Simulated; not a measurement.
# Br4Be2, r2SCAN: a self-consistent calculation at fixed positions

Program: an electronic-structure code (development build), plane waves with its own PAW datasets. The cell is strained, with displaced atoms. It was generated, and needn't be a real material.

## Input

Lengths are in Å, energies in eV and positions fractional. Keys for the starting density, mixing and convergence are left out.

```yaml
crystal:
  lattice:
    - [-0.12766, 0.040374, 5.586499]
    - [5.613615, -0.124092, -0.128259]
    - [2.754712, 5.186988, -2.819485]
  atoms:
    - { symbol: Br, position: [0.11535, 0.106407, 0.258442] }
    - { symbol: Br, position: [0.902208, 0.887219, 0.793529] }
    - { symbol: Br, position: [0.412448, 0.294101, 0.804747] }
    - { symbol: Br, position: [0.575477, 0.623144, 0.241579] }
    - { symbol: Be, position: [0.269472, 0.984869, 0.99564] }
    - { symbol: Be, position: [0.747593, 0.002205, 0.982821] }
kpoints:
  mp_grid: { grid: [4, 4, 4], shift: [0.5, 0.5, 0.5] }
magnetization:
  spin_polarized: false
scf:
  occupations: { method: fermi_dirac }
  lower_state_search: "off"
hamiltonian:
  pseudopotentials: { kind: paw }
  xc: r2scan
basis:
  ecutwfc: 500
```

## Result

- Free energy: -11364.3674 eV per cell, -1894.0612 eV per atom (its zero depends on the PAW datasets)
- Energy extrapolated to zero smearing: -11364.3674 eV per cell
- Valence electrons: 32
- k-points at the start of the run: 32
- Spin: not polarised

Electrons near each atom are the smooth valence density's integral over a sphere (radii in Å: Br 1.40, Be 1.31). The spheres may overlap, only waves up to 11 Å⁻¹ are summed, and the values aren't ionic charges.

| Atom | Electrons |
|---|---|
| Br 1 | 6.11 |
| Br 2 | 6.25 |
| Br 3 | 6.27 |
| Br 4 | 6.13 |
| Be 5 | 2.25 |
| Be 6 | 2.08 |

Long-wave Fourier components of the smooth valence density, as its integral over the cell times exp(-iG·r), in electrons:

| h k l | d, Å | Re | Im |
|---|---|---|---|
| 0 0 1 | 5.265 | 5.59 | -0.53 |
| 0 1 0 | 5.040 | 5.12 | -1.08 |
| 1 0 0 | 4.958 | -1.01 | -0.79 |
| 1 0 -1 | 4.906 | 0.54 | -0.44 |
| 0 1 1 | 4.861 | 4.11 | 1.85 |
| 1 -1 -1 | 4.048 | -2.12 | 0.35 |
| 1 1 0 | 3.869 | 1.93 | -0.09 |
| 1 -1 0 | 3.274 | 12.0 | -1.75 |
| 1 1 -1 | 3.150 | 11.8 | 3.45 |
| 1 -1 -2 | 3.147 | -12.2 | -1.98 |
| 1 1 1 | 3.087 | -11.4 | 0.21 |
| 0 1 -1 | 3.035 | -0.15 | -1.59 |
| 1 0 1 | 2.989 | -1.33 | 0.43 |
| 1 0 -2 | 2.954 | -0.14 | 0.13 |

This state isn't known to be the ground state.
